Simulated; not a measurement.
# CaPb3, r2SCAN0: a self-consistent calculation at fixed positions

Program: an electronic-structure code (development build), plane waves with its own PAW datasets. The cell is strained, with displaced atoms. It was generated, and needn't be a real material.

## Input

Lengths are in Å, energies in eV and positions fractional. Keys for the starting density, mixing and convergence are left out.

```yaml
crystal:
  lattice:
    - [5.02402, 0.004239, 0.0163]
    - [0.004239, 5.036523, 0.009236]
    - [0.0163, 0.009236, 5.000742]
  atoms:
    - { symbol: Ca, position: [0.945025, 0.010775, 0.995276] }
    - { symbol: Pb, position: [0.041637, 0.539758, 0.508926] }
    - { symbol: Pb, position: [0.543861, 0.021753, 0.49409] }
    - { symbol: Pb, position: [0.516698, 0.474792, 0.006951] }
kpoints:
  mp_grid: { grid: [2, 2, 2], shift: [0, 0, 0] }
magnetization:
  spin_polarized: false
scf:
  occupations: { method: fermi_dirac, width: 0.0227 }
hamiltonian:
  pseudopotentials: { kind: paw }
  xc: r2scan0
basis:
  ecutwfc: 500
```

## Result

The hybrid ran on the mesh above. Its free energy and density were then corrected to a 4×4×4 mesh, by adding the change that an r2SCAN run showed between the two meshes.

- Free energy: -37577.5011 eV per cell, -9394.3753 eV per atom (its zero depends on the PAW datasets)
- Valence electrons: 52
- k-points at the start of the run: 8
- Spin: not polarised

Electrons near each atom are the smooth valence density's integral over a sphere (radii in Å: Ca 1.40, Pb 1.40). The spheres may overlap, only waves up to 11 Å⁻¹ are summed, and the values aren't ionic charges.

| Atom | Electrons |
|---|---|
| Ca 1 | 8.34 |
| Pb 2 | 11.98 |
| Pb 3 | 12.01 |
| Pb 4 | 11.99 |

Long-wave Fourier components of the smooth valence density, as its integral over the cell times exp(-iG·r), in electrons:

| h k l | d, Å | Re | Im |
|---|---|---|---|
| 0 1 0 | 5.037 | -2.89 | -1.03 |
| 1 0 0 | 5.024 | -3.61 | 3.89 |
| 0 0 1 | 5.001 | -3.27 | -0.05 |
| 1 1 0 | 3.560 | -0.94 | 10.0 |
| 1 0 1 | 3.556 | -2.71 | 4.29 |
| 0 1 1 | 3.555 | -2.86 | -3.02 |
| 1 -1 0 | 3.554 | -3.34 | 1.58 |
| 0 1 -1 | 3.542 | -2.42 | -2.54 |
| 1 0 -1 | 3.533 | -3.10 | 1.60 |
| 1 1 1 | 2.910 | 25.2 | -4.82 |
| 1 -1 1 | 2.900 | 26.0 | -1.09 |
| 1 -1 -1 | 2.894 | 26.2 | -0.48 |
| 1 1 -1 | 2.890 | 25.2 | -4.24 |
| 0 2 0 | 2.518 | 21.6 | -3.30 |

This state isn't known to be the ground state.
